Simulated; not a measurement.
# Ce4Au4Pb2, PBE: a self-consistent calculation at fixed positions

Program: an electronic-structure code (development build), plane waves with its own PAW datasets. The cell is a known structure type with other elements put in, then strained and with its atoms displaced. It was generated, and needn't be a real material.

## Input

Lengths are in Å, energies in eV and positions fractional. Keys for the starting density, mixing and convergence are left out.

```yaml
crystal:
  lattice:
    - [8.199242, 0.0736, -0.11227]
    - [0.0736, 8.200815, -0.191298]
    - [-0.054874, -0.0935, 4.042546]
  atoms:
    - { symbol: Ce, position: [0.167823, 0.687037, 0.520035] }
    - { symbol: Ce, position: [0.334434, 0.14952, 0.450727] }
    - { symbol: Ce, position: [0.795285, 0.339892, 0.459367] }
    - { symbol: Ce, position: [0.6701, 0.814852, 0.504495] }
    - { symbol: Au, position: [0.378224, 0.898606, 0.036125] }
    - { symbol: Au, position: [0.129971, 0.395542, 0.994888] }
    - { symbol: Au, position: [0.628651, 0.14682, 0.980898] }
    - { symbol: Au, position: [0.869716, 0.626696, 0.016101] }
    - { symbol: Pb, position: [0.011537, 0.982045, 0.003595] }
    - { symbol: Pb, position: [0.507302, 0.492452, 0.068357] }
kpoints:
  mp_grid: { grid: [3, 3, 5], shift: [0.0, 0.5, 0.0] }
magnetization:
  spin_polarized: false
scf:
  occupations: { method: fermi_dirac }
  lower_state_search: "off"
hamiltonian:
  pseudopotentials: { kind: paw }
  xc: pbe
basis:
  ecutwfc: 420
```

## Result

- Free energy: -102718.1192 eV per cell, -10271.8119 eV per atom (its zero depends on the PAW datasets)
- Energy extrapolated to zero smearing: -102717.6150 eV per cell
- Valence electrons: 152
- k-points at the start of the run: 23
- Spin: not polarised

Electrons near each atom are the smooth valence density's integral over a sphere (radii in Å: Ce 1.40, Au 1.40, Pb 1.40). The spheres may overlap, only waves up to 11 Å⁻¹ are summed, and the values aren't ionic charges.

| Atom | Electrons |
|---|---|
| Ce 1 | 9.28 |
| Ce 2 | 9.37 |
| Ce 3 | 9.34 |
| Ce 4 | 9.29 |
| Au 5 | 17.99 |
| Au 6 | 17.82 |
| Au 7 | 17.93 |
| Au 8 | 17.92 |
| Pb 9 | 12.04 |
| Pb 10 | 12.08 |

Long-wave Fourier components of the smooth valence density, as its integral over the cell times exp(-iG·r), in electrons:

| h k l | d, Å | Re | Im |
|---|---|---|---|
| 1 0 0 | 8.196 | -2.99 | 1.31 |
| 0 1 0 | 8.193 | -0.88 | 1.03 |
| 1 1 0 | 5.844 | -16.3 | 1.38 |
| 1 -1 0 | 5.746 | -19.2 | -12.0 |
| 2 0 0 | 4.098 | 1.07 | -4.34 |
| 0 2 0 | 4.097 | 8.44 | 2.32 |
| 0 0 1 | 4.038 | 49.0 | -9.57 |
| 2 1 0 | 3.690 | -18.2 | 7.12 |
| 0 1 -1 | 3.690 | -1.59 | -4.66 |
| 1 2 0 | 3.690 | 22.1 | -8.57 |
| 1 0 -1 | 3.661 | 3.16 | -5.29 |
| 2 -1 0 | 3.640 | 22.6 | 2.74 |
| 1 -2 0 | 3.640 | -18.6 | -9.99 |
| 1 0 1 | 3.585 | 0.27 | 4.29 |

This state isn't known to be the ground state.
